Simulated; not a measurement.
# Ag2Al2O4, a composed functional: a self-consistent calculation at fixed positions

Program: an electronic-structure code (development build), plane waves with its own PAW datasets. The cell is a slab in vacuum. It was generated, and needn't be a real material.

## Input

Lengths are in Å, energies in eV and positions fractional. Keys for the starting density, mixing and convergence are left out.

```yaml
crystal:
  lattice:
    - [11.39363, 0.0, 0.0]
    - [0.39187, 2.761877, 0.0]
    - [0.0, 0.0, 18.92437702]
  atoms:
    - { symbol: Ag, position: [0.225286, 0.982172, 0.52877485] }
    - { symbol: Ag, position: [0.708807, 0.195218, 0.5481406] }
    - { symbol: Al, position: [0.96561, 0.589503, 0.54095755] }
    - { symbol: Al, position: [0.487854, 0.816935, 0.47476366] }
    - { symbol: O, position: [0.037351, 0.071903, 0.51000034] }
    - { symbol: O, position: [0.544974, 0.342561, 0.53176646] }
    - { symbol: O, position: [0.374043, 0.909164, 0.55084387] }
    - { symbol: O, position: [0.914476, 0.652722, 0.44915613] }
kpoints:
  mp_grid: { grid: [2, 6, 1], shift: [0.5, 0.5, 0.0] }
magnetization:
  spin_polarized: false
scf:
  occupations: { method: fermi_dirac }
  lower_state_search: "off"
hamiltonian:
  pseudopotentials: { kind: paw }
  xc: { exchange: { b88: 0.47, pbe: 0.53 }, correlation: lda }
efield:
  axis: 3
  dipole_correction: true
  amplitude: -0.083
basis:
  ecutwfc: 420
```

## Result

- Free energy: -18704.4914 eV per cell, -2338.0614 eV per atom (its zero depends on the PAW datasets)
- Energy extrapolated to zero smearing: -18704.3824 eV per cell
- Valence electrons: 68
- k-points at the start of the run: 6
- Spin: not polarised

Electrons near each atom are the smooth valence density's integral over a sphere (radii in Å: Ag 1.40, Al 1.40, O 0.95). The spheres may overlap, only waves up to 11 Å⁻¹ are summed, and the values aren't ionic charges.

| Atom | Electrons |
|---|---|
| Ag 1 | 18.62 |
| Ag 2 | 18.24 |
| Al 3 | 3.89 |
| Al 4 | 2.87 |
| O 5 | 5.83 |
| O 6 | 5.80 |
| O 7 | 5.72 |
| O 8 | 5.38 |

Long-wave Fourier components of the smooth valence density, as its integral over the cell times exp(-iG·r), in electrons:

| h k l | d, Å | Re | Im |
|---|---|---|---|
| 0 0 1 | 18.924 | -65.0 | 10.8 |
| 1 0 0 | 11.281 | -0.88 | -0.88 |
| 1 0 1 | 9.690 | 0.61 | -2.34 |
| 1 0 -1 | 9.690 | 0.78 | 5.09 |
| 0 0 2 | 9.462 | 56.9 | -20.1 |
| 1 0 2 | 7.250 | -0.18 | 4.25 |
| 1 0 -2 | 7.250 | -0.11 | -9.72 |
| 0 0 3 | 6.308 | -44.9 | 27.0 |
| 2 0 0 | 5.640 | -14.7 | -7.15 |
| 1 0 3 | 5.506 | -0.21 | -4.80 |
| 1 0 -3 | 5.506 | -1.18 | 14.0 |
| 2 0 1 | 5.405 | 17.7 | 0.60 |
| 2 0 -1 | 5.405 | 10.3 | 13.8 |
| 2 0 2 | 4.845 | -19.0 | 5.03 |

This state isn't known to be the ground state.
